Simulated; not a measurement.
# F6CdPd, PBE: a self-consistent calculation at fixed positions

Program: an electronic-structure code (development build), plane waves with its own PAW datasets. The cell is strained, with displaced atoms. It was generated, and needn't be a real material.

## Input

Lengths are in Å, energies in eV and positions fractional. Keys for the starting density, mixing and convergence are left out.

```yaml
crystal:
  lattice:
    - [5.12946, -0.056562, 0.051716]
    - [-2.532226, 1.570528, 4.752816]
    - [2.613714, -4.506259, -0.019622]
  atoms:
    - { symbol: F, position: [0.252892, 0.748132, 0.869659] }
    - { symbol: F, position: [0.89153, 0.748385, 0.596951] }
    - { symbol: F, position: [0.576078, 0.768491, 0.242886] }
    - { symbol: F, position: [0.737287, 0.240471, 0.024859] }
    - { symbol: F, position: [0.10077, 0.285361, 0.436409] }
    - { symbol: F, position: [0.421883, 0.247364, 0.766418] }
    - { symbol: Cd, position: [0.452795, 0.477863, 0.488917] }
    - { symbol: Pd, position: [0.967515, 0.984046, 0.005309], spin: 1.0 }
kpoints:
  mp_grid: { grid: [4, 4, 4], shift: [0.5, 0.0, 0.5] }
magnetization:
  spin_polarized: true
scf:
  occupations: { method: fermi_dirac }
hamiltonian:
  pseudopotentials: { kind: paw }
  xc: pbe
basis:
  ecutwfc: 420
```

## Result

- Free energy: -20070.3384 eV per cell, -2508.7923 eV per atom (its zero depends on the PAW datasets)
- Energy extrapolated to zero smearing: -20070.3222 eV per cell
- Valence electrons: 80
- k-points at the start of the run: 32
- Spin: collinear, with every site's spin moment under 0.01 μB

Electrons near each atom are the smooth valence density's integral over a sphere (radii in Å: F 0.96, Cd 1.40, Pd 1.40). The spheres may overlap, only waves up to 11 Å⁻¹ are summed, and the values aren't ionic charges.

| Atom | Electrons |
|---|---|
| F 1 | 6.70 |
| F 2 | 6.61 |
| F 3 | 6.66 |
| F 4 | 6.59 |
| F 5 | 6.81 |
| F 6 | 6.58 |
| Cd 7 | 19.50 |
| Pd 8 | 17.05 |

Long-wave Fourier components of the smooth valence density, as its integral over the cell times exp(-iG·r), in electrons:

| h k l | d, Å | Re | Im |
|---|---|---|---|
| 0 1 0 | 4.762 | -2.23 | -0.77 |
| 1 -1 1 | 4.277 | -0.94 | -5.86 |
| 0 0 1 | 4.246 | -1.50 | 3.15 |
| 1 0 0 | 4.245 | -3.42 | -1.70 |
| 0 1 -1 | 3.829 | 28.9 | 1.33 |
| 1 0 1 | 3.816 | 24.8 | 10.3 |
| 1 -1 0 | 3.705 | 26.7 | 4.83 |
| 1 1 0 | 2.814 | 19.5 | 10.2 |
| 1 -2 1 | 2.785 | 26.1 | 0.52 |
| 0 1 1 | 2.764 | 25.1 | 1.74 |
| 1 -1 2 | 2.605 | 9.97 | 0.80 |
| 2 -1 1 | 2.564 | 3.32 | 6.75 |
| 1 0 -1 | 2.555 | 7.41 | 5.81 |
| 0 2 -1 | 2.432 | -4.90 | 1.25 |

This state isn't known to be the ground state.
